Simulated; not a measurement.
# F12Ga2PtCa, RPBE: a self-consistent calculation at fixed positions

Program: an electronic-structure code (development build), plane waves with its own PAW datasets. The cell is a stack of two films. It was generated, and needn't be a real material.

## Input

Lengths are in Å, energies in eV and positions fractional. Keys for the starting density, mixing and convergence are left out.

```yaml
crystal:
  lattice:
    - [6.514975, 0.374045, -0.068599]
    - [1.599764, -4.322236, -0.141667]
    - [-0.086566, 0.226543, 8.704762]
  atoms:
    - { symbol: F, position: [0.020228, 0.239271, 0.125997] }
    - { symbol: F, position: [0.971014, 0.63701, 0.328497] }
    - { symbol: F, position: [0.031348, 0.728474, 0.039099] }
    - { symbol: F, position: [0.481773, 0.602798, 0.283865] }
    - { symbol: F, position: [0.521735, 0.194964, 0.077455] }
    - { symbol: F, position: [0.462632, 0.103163, 0.36823] }
    - { symbol: Ga, position: [0.249954, 0.421691, 0.206064] }
    - { symbol: Ga, position: [0.699827, 0.697129, 0.449484] }
    - { symbol: Pt, position: [0.169686, 0.61406, 0.644645] }
    - { symbol: F, position: [0.896273, 0.613756, 0.768444] }
    - { symbol: F, position: [0.982005, 0.005087, 0.600854] }
    - { symbol: F, position: [0.786312, 0.130588, 0.956176] }
    - { symbol: F, position: [0.439111, 0.614985, 0.528439] }
    - { symbol: F, position: [0.350475, 0.21582, 0.694513] }
    - { symbol: F, position: [0.285772, 0.715293, 0.818702] }
    - { symbol: Ca, position: [0.539761, 0.92368, 0.888119] }
kpoints:
  mp_grid: { grid: [3, 4, 2], shift: [0.5, 0.0, 0.0] }
magnetization:
  spin_polarized: false
scf:
  occupations: { method: methfessel_paxton, width: 0.0203 }
  lower_state_search: "off"
hamiltonian:
  pseudopotentials: { kind: paw }
  xc: rpbe
basis:
  ecutwfc: 420
```

## Result

- Free energy: -31652.8475 eV per cell, -1978.3030 eV per atom (its zero depends on the PAW datasets)
- Energy extrapolated to zero smearing: -31652.8475 eV per cell
- Valence electrons: 138
- k-points at the start of the run: 14
- Spin: not polarised

Electrons near each atom are the smooth valence density's integral over a sphere (radii in Å: F 0.96, Ga 1.40, Pt 1.40, Ca 1.40). The spheres may overlap, only waves up to 11 Å⁻¹ are summed, and the values aren't ionic charges.

| Atom | Electrons |
|---|---|
| F 1 | 6.57 |
| F 2 | 6.66 |
| F 3 | 6.51 |
| F 4 | 6.69 |
| F 5 | 6.71 |
| F 6 | 6.64 |
| Ga 7 | 11.80 |
| Ga 8 | 11.68 |
| Pt 9 | 17.41 |
| F 10 | 6.61 |
| F 11 | 6.68 |
| F 12 | 6.57 |
| F 13 | 6.70 |
| F 14 | 6.74 |
| F 15 | 6.82 |
| Ca 16 | 8.68 |

Long-wave Fourier components of the smooth valence density, as its integral over the cell times exp(-iG·r), in electrons:

| h k l | d, Å | Re | Im |
|---|---|---|---|
| 0 0 1 | 8.693 | -7.56 | 2.44 |
| 1 0 0 | 6.240 | -2.09 | -17.4 |
| 1 0 -1 | 5.074 | -0.81 | -3.82 |
| 1 0 1 | 5.065 | 9.76 | 11.1 |
| 0 1 0 | 4.402 | -17.5 | 19.1 |
| 0 0 2 | 4.347 | -5.31 | -8.53 |
| 1 1 0 | 4.226 | -11.8 | 28.1 |
| 0 1 -1 | 4.018 | 28.4 | -29.1 |
| 1 1 -1 | 3.885 | 5.42 | -1.95 |
| 0 1 1 | 3.842 | 0.15 | -11.4 |
| 1 1 1 | 3.722 | -1.66 | 16.0 |
| 1 0 -2 | 3.570 | 21.1 | 46.1 |
| 1 0 2 | 3.563 | -28.6 | 3.53 |
| 1 -1 0 | 3.185 | -4.66 | 8.54 |

This state isn't known to be the ground state.
